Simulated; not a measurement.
# Au2Zn4Cu2, PBE with spin-orbit coupling: a self-consistent calculation at fixed positions

Program: an electronic-structure code (development build), plane waves with its own PAW datasets. The cell is strained, with displaced atoms. It was generated, and needn't be a real material.

## Input

Lengths are in Å, energies in eV and positions fractional. Keys for the starting density, mixing and convergence are left out.

```yaml
crystal:
  lattice:
    - [-2.913217, 6.114976, 3.14208]
    - [2.821631, 0.077592, 2.89531]
    - [3.008694, 3.159962, -0.10947]
  atoms:
    - { symbol: Au, position: [0.99624, 0.989723, 0.994922] }
    - { symbol: Au, position: [0.499331, 0.501757, 0.005649] }
    - { symbol: Zn, position: [0.131532, 0.354492, 0.264463] }
    - { symbol: Zn, position: [0.633397, 0.855193, 0.252172] }
    - { symbol: Zn, position: [0.369769, 0.137763, 0.738838] }
    - { symbol: Zn, position: [0.87362, 0.625857, 0.743268] }
    - { symbol: Cu, position: [0.248796, 0.7563, 0.491731], spin: 1, spin_axis: [0.68934, 0.724, -0.02508] }
    - { symbol: Cu, position: [0.751847, 0.249103, 0.490097], spin: 1, spin_axis: [0.68934, 0.724, -0.02508] }
kpoints:
  mp_grid: { grid: [3, 5, 5], shift: [0.0, 0.5, 0.0] }
magnetization:
  noncollinear: true
  spin_orbit: true
scf:
  occupations: { method: fermi_dirac }
hamiltonian:
  pseudopotentials: { kind: paw_fr }
  xc: pbe
basis:
  ecutwfc: 420
```

## Result

- Free energy: -52901.8038 eV per cell, -6612.7255 eV per atom (its zero depends on the PAW datasets)
- Energy extrapolated to zero smearing: -52901.7689 eV per cell
- Valence electrons: 124
- k-points at the start of the run: 75
- Spin: spinor wavefunctions, with every site's spin moment under 0.01 μB

Electrons near each atom are the smooth valence density's integral over a sphere (radii in Å: Au 1.40, Zn 1.40, Cu 1.40). The spheres may overlap, only waves up to 11 Å⁻¹ are summed, and the values aren't ionic charges.

| Atom | Electrons |
|---|---|
| Au 1 | 18.10 |
| Au 2 | 18.08 |
| Zn 3 | 11.55 |
| Zn 4 | 11.57 |
| Zn 5 | 11.54 |
| Zn 6 | 11.58 |
| Cu 7 | 18.65 |
| Cu 8 | 18.64 |

Long-wave Fourier components of the smooth valence density, as its integral over the cell times exp(-iG·r), in electrons:

| h k l | d, Å | Re | Im |
|---|---|---|---|
| 1 0 0 | 7.035 | 0.63 | 0.24 |
| 1 0 1 | 3.767 | -0.23 | 2.05 |
| 0 0 1 | 3.618 | -6.40 | -1.83 |
| 0 1 1 | 3.528 | -0.17 | 2.07 |
| 0 1 0 | 3.526 | 0.20 | 0.51 |
| 2 0 0 | 3.517 | -7.10 | 0.92 |
| 1 1 1 | 3.440 | -4.74 | -0.17 |
| 1 -1 0 | 3.324 | -0.79 | -1.00 |
| 2 0 1 | 3.087 | 19.4 | 3.03 |
| 1 1 0 | 3.005 | 18.8 | -0.58 |
| 1 -1 -1 | 2.929 | 18.5 | 0.44 |
| 1 0 -1 | 2.854 | -0.91 | 0.02 |
| 2 1 1 | 2.783 | 0.41 | 1.69 |
| 2 -1 0 | 2.663 | -1.86 | -1.01 |

This state isn't known to be the ground state.
